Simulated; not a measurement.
# AgO6TeBa2, a composed functional: a self-consistent calculation at fixed positions

Program: an electronic-structure code (development build), plane waves with its own PAW datasets. The cell is a known structure type with other elements put in, then strained and with its atoms displaced. It was generated, and needn't be a real material.

## Input

Lengths are in Å, energies in eV and positions fractional. Keys for the starting density, mixing and convergence are left out.

```yaml
crystal:
  lattice:
    - [-0.03407, 5.655806, 0.028336]
    - [5.732021, -0.03407, 0.022216]
    - [2.831803, 2.788964, -4.41266]
  atoms:
    - { symbol: Ag, position: [0.997182, 0.998523, 0.995749] }
    - { symbol: O, position: [0.237922, 0.256384, 0.003085] }
    - { symbol: O, position: [0.267213, 0.761559, 0.001126] }
    - { symbol: O, position: [0.761757, 0.742939, 0.997986] }
    - { symbol: O, position: [0.740946, 0.23762, 0.005537] }
    - { symbol: Te, position: [0.503179, 0.499966, 0.996859] }
    - { symbol: O, position: [0.285438, 0.285005, 0.434408] }
    - { symbol: O, position: [0.7155, 0.721979, 0.559705] }
    - { symbol: Ba, position: [0.750426, 0.25318, 0.50213] }
    - { symbol: Ba, position: [0.246676, 0.750978, 0.494791] }
kpoints:
  mp_grid: { grid: [4, 4, 4], shift: [0.0, 0.0, 0.5] }
magnetization:
  spin_polarized: false
scf:
  occupations: { method: fermi_dirac }
  lower_state_search: "off"
hamiltonian:
  pseudopotentials: { kind: paw }
  xc: { exchange: r2scan, correlation: pbesol }
basis:
  ecutwfc: 500
```

## Result

- Free energy: -29988.6130 eV per cell, -2998.8613 eV per atom (its zero depends on the PAW datasets)
- Energy extrapolated to zero smearing: -29988.5818 eV per cell
- Valence electrons: 91
- k-points at the start of the run: 32
- Spin: not polarised

Electrons near each atom are the smooth valence density's integral over a sphere (radii in Å: Ag 1.40, O 0.95, Te 1.40, Ba 1.40). The spheres may overlap, only waves up to 11 Å⁻¹ are summed, and the values aren't ionic charges.

| Atom | Electrons |
|---|---|
| Ag 1 | 18.47 |
| O 2 | 5.75 |
| O 3 | 5.74 |
| O 4 | 5.77 |
| O 5 | 5.75 |
| Te 6 | 14.81 |
| O 7 | 5.75 |
| O 8 | 5.75 |
| Ba 9 | 7.36 |
| Ba 10 | 7.36 |

Long-wave Fourier components of the smooth valence density, as its integral over the cell times exp(-iG·r), in electrons:

| h k l | d, Å | Re | Im |
|---|---|---|---|
| 0 1 0 | 4.832 | 1.69 | 0.19 |
| 0 1 1 | 4.798 | 1.85 | 0.33 |
| 1 0 0 | 4.791 | 1.25 | 0.54 |
| 1 0 1 | 4.748 | 1.14 | 0.69 |
| 0 0 1 | 4.438 | 27.1 | 0.08 |
| 1 -1 0 | 4.050 | 25.9 | 0.14 |
| 1 1 1 | 4.002 | 25.7 | 0.21 |
| 1 -1 -1 | 2.994 | 19.9 | -0.43 |
| 1 1 0 | 2.990 | 19.9 | 0.10 |
| 1 -1 1 | 2.989 | 19.8 | 0.74 |
| 1 1 2 | 2.953 | 19.4 | 0.63 |
| 0 2 1 | 2.866 | 18.5 | 0.54 |
| 2 0 1 | 2.828 | 18.2 | 1.49 |
| 0 1 -1 | 2.637 | 8.24 | -0.21 |

This state isn't known to be the ground state.
